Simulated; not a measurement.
# Rh3BEu, r2SCAN: a self-consistent calculation at fixed positions

Program: an electronic-structure code (development build), plane waves with its own PAW datasets. The cell is a known structure type with other elements put in, then strained and with its atoms displaced. It was generated, and needn't be a real material.

## Input

Lengths are in Å, energies in eV and positions fractional. Keys for the starting density, mixing and convergence are left out.

```yaml
crystal:
  lattice:
    - [4.47291, 0.139026, 0.049243]
    - [0.139026, 4.351161, 0.012212]
    - [0.049243, 0.012212, 4.125812]
  atoms:
    - { symbol: Rh, position: [0.002068, 0.499302, 0.495997] }
    - { symbol: Rh, position: [0.501712, 0.00406, 0.512999] }
    - { symbol: Rh, position: [0.509749, 0.498355, 0.993035] }
    - { symbol: B, position: [0.502538, 0.498406, 0.500064] }
    - { symbol: Eu, position: [0.006472, 0.006995, 0.986009] }
kpoints:
  mp_grid: { grid: [4, 4, 5], shift: [0.5, 0.5, 0.5] }
magnetization:
  spin_polarized: false
scf:
  occupations: { method: fermi_dirac }
  lower_state_search: standard
hamiltonian:
  pseudopotentials: { kind: paw }
  xc: r2scan
basis:
  ecutwfc: 500
```

## Result

- Free energy: -28178.3126 eV per cell, -5635.6625 eV per atom (its zero depends on the PAW datasets)
- Energy extrapolated to zero smearing: -28178.2530 eV per cell
- Valence electrons: 71
- k-points at the start of the run: 40
- Spin: not polarised

Electrons near each atom are the smooth valence density's integral over a sphere (radii in Å: Rh 1.40, B 1.15, Eu 1.40). The spheres may overlap, only waves up to 11 Å⁻¹ are summed, and the values aren't ionic charges.

| Atom | Electrons |
|---|---|
| Rh 1 | 16.27 |
| Rh 2 | 16.32 |
| Rh 3 | 16.43 |
| B 4 | 3.16 |
| Eu 5 | 14.73 |

Long-wave Fourier components of the smooth valence density, as its integral over the cell times exp(-iG·r), in electrons:

| h k l | d, Å | Re | Im |
|---|---|---|---|
| 1 0 0 | 4.465 | -3.10 | 0.33 |
| 0 1 0 | 4.345 | -3.10 | -1.12 |
| 0 0 1 | 4.125 | -3.04 | 2.40 |
| 1 1 0 | 3.217 | 0.20 | -0.94 |
| 1 0 1 | 3.065 | 0.10 | -0.51 |
| 1 -1 0 | 3.021 | 0.07 | -0.75 |
| 0 1 1 | 2.998 | 0.18 | 1.32 |
| 1 0 -1 | 2.996 | 0.07 | 1.05 |
| 0 1 -1 | 2.985 | 0.05 | -1.70 |
| 1 1 1 | 2.561 | 34.7 | -0.96 |
| 1 1 -1 | 2.513 | 33.8 | -2.11 |
| 1 -1 1 | 2.451 | 33.0 | -0.03 |
| 1 -1 -1 | 2.423 | 32.5 | -1.15 |
| 2 0 0 | 2.233 | 30.9 | -1.89 |

This state isn't known to be the ground state.
